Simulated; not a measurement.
# Nb6In2, r2SCAN: a self-consistent calculation at fixed positions

Program: an electronic-structure code (development build), plane waves with its own PAW datasets. The cell is disordered. It was generated, and needn't be a real material.

## Input

Lengths are in Å, energies in eV and positions fractional. Keys for the starting density, mixing and convergence are left out.

```yaml
crystal:
  lattice:
    - [5.157063, 1.118689, 0.111403]
    - [-0.645437, 5.012491, -0.379263]
    - [0.815782, -0.866321, 5.982724]
  atoms:
    - { symbol: Nb, position: [0.113131, 0.622315, 0.077926] }
    - { symbol: Nb, position: [0.944106, 0.175039, 0.26265] }
    - { symbol: Nb, position: [0.199368, 0.154849, 0.714466] }
    - { symbol: Nb, position: [0.521775, 0.051629, 0.038603] }
    - { symbol: Nb, position: [0.09877, 0.61963, 0.556872] }
    - { symbol: Nb, position: [0.563694, 0.600023, 0.277761] }
    - { symbol: In, position: [0.557587, 0.49301, 0.796705] }
    - { symbol: In, position: [0.700819, 0.99457, 0.59924] }
kpoints:
  mp_grid: { grid: [4, 4, 3], shift: [0.0, 0.5, 0.5] }
magnetization:
  spin_polarized: false
scf:
  occupations: { method: fermi_dirac }
  lower_state_search: "off"
hamiltonian:
  pseudopotentials: { kind: paw }
  xc: r2scan
basis:
  ecutwfc: 500
```

## Result

- Free energy: -38599.9925 eV per cell, -4824.9991 eV per atom (its zero depends on the PAW datasets)
- Energy extrapolated to zero smearing: -38599.8721 eV per cell
- Valence electrons: 104
- k-points at the start of the run: 24
- Spin: not polarised

Electrons near each atom are the smooth valence density's integral over a sphere (radii in Å: Nb 1.40, In 1.40). The spheres may overlap, only waves up to 11 Å⁻¹ are summed, and the values aren't ionic charges.

| Atom | Electrons |
|---|---|
| Nb 1 | 11.39 |
| Nb 2 | 11.42 |
| Nb 3 | 11.46 |
| Nb 4 | 11.35 |
| Nb 5 | 11.46 |
| Nb 6 | 11.45 |
| In 7 | 11.89 |
| In 8 | 12.13 |

Long-wave Fourier components of the smooth valence density, as its integral over the cell times exp(-iG·r), in electrons:

| h k l | d, Å | Re | Im |
|---|---|---|---|
| 0 0 1 | 5.872 | -0.98 | 2.22 |
| 1 0 0 | 5.204 | -3.77 | 0.31 |
| 0 1 0 | 4.898 | -2.97 | -0.83 |
| 0 1 -1 | 4.314 | -6.86 | -5.51 |
| 1 0 1 | 4.210 | -3.89 | -10.7 |
| 1 1 0 | 3.792 | 0.92 | 6.49 |
| 1 0 -1 | 3.642 | -13.9 | 1.68 |
| 0 1 1 | 3.378 | 2.18 | 0.91 |
| 1 -1 0 | 3.377 | -1.68 | 9.14 |
| 1 -1 1 | 3.329 | 3.80 | -0.99 |
| 1 1 -1 | 3.313 | 4.67 | 5.33 |
| 1 1 1 | 3.072 | -6.71 | -7.34 |
| 0 0 2 | 2.936 | -8.04 | -15.3 |
| 0 1 -2 | 2.842 | 3.05 | 20.7 |

This state isn't known to be the ground state.
